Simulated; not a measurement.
# ErH2, HSE06: a self-consistent calculation at fixed positions

Program: an electronic-structure code (development build), plane waves with its own PAW datasets. The cell matches entry 9009012 of the Crystallography Open Database, at 0.975 times its volume per atom.

## Input

Lengths are in Å, energies in eV and positions fractional. Keys for the starting density, mixing and convergence are left out.

```yaml
crystal:
  lattice:
    - [0.0, 2.53952053, 2.53952053]
    - [2.53952053, 0.0, 2.53952053]
    - [2.53952053, 2.53952053, 0.0]
  atoms:
    - { symbol: Er, position: [0.0, 0.0, 0.0], spin: 3.0 }
    - { symbol: H, position: [0.25, 0.25, 0.25] }
    - { symbol: H, position: [0.75, 0.75, 0.75] }
kpoints:
  mp_grid: { grid: [4, 4, 4], shift: [0, 0, 0] }
magnetization:
  spin_polarized: true
scf:
  occupations: { method: fermi_dirac, width: 0.0356 }
hamiltonian:
  pseudopotentials: { kind: paw }
  xc: hse06
basis:
  ecutwfc: 420
```

## Result

The hybrid ran on the mesh above. Its free energy and density were then corrected to a 6×6×6 mesh, by adding the change that a PBE run showed between the two meshes.

- Free energy: -12121.3854 eV per cell, -4040.4618 eV per atom (its zero depends on the PAW datasets)
- Valence electrons: 24
- Spin: collinear
- Total spin moment of the cell: about 3.3 μB

Electrons near each atom are the smooth valence density's integral over a sphere (radii in Å: Er 1.40, H 0.66). The spheres may overlap, only waves up to 11 Å⁻¹ are summed, and the values aren't ionic charges. The spin moments are the program's own, from other spheres that don't overlap.

| Atom | Electrons | Spin moment, μB |
|---|---|---|
| Er 1 | 19.84 | 2.98 |
| H 2 | 0.71 | 0.00 |
| H 3 | 0.71 | 0.00 |

Long-wave Fourier components of the smooth valence density, as its integral over the cell times exp(-iG·r), in electrons:

| h k l | d, Å | Re | Im |
|---|---|---|---|
| 0 0 1 | 2.932 | 14.1 | 0.00 |
| 0 1 0 | 2.932 | 14.1 | 0.00 |
| 1 0 0 | 2.932 | 14.1 | 0.00 |
| 1 1 1 | 2.932 | 14.1 | 0.00 |
| 0 1 1 | 2.539 | 11.4 | 0.00 |
| 1 0 1 | 2.539 | 11.4 | 0.00 |
| 1 1 0 | 2.539 | 11.4 | 0.00 |
| 0 1 -1 | 1.796 | 9.64 | 0.00 |
| 1 0 -1 | 1.796 | 9.64 | 0.00 |
| 1 1 2 | 1.796 | 9.65 | 0.00 |
| 1 2 1 | 1.796 | 9.65 | 0.00 |
| 1 -1 0 | 1.796 | 9.64 | 0.00 |
| 2 1 1 | 1.796 | 9.65 | 0.00 |
| 0 1 2 | 1.531 | 6.83 | 0.00 |

This state isn't known to be the ground state. A hybrid can settle in a wrong state on a partly filled d or f shell, so these values are doubtful.
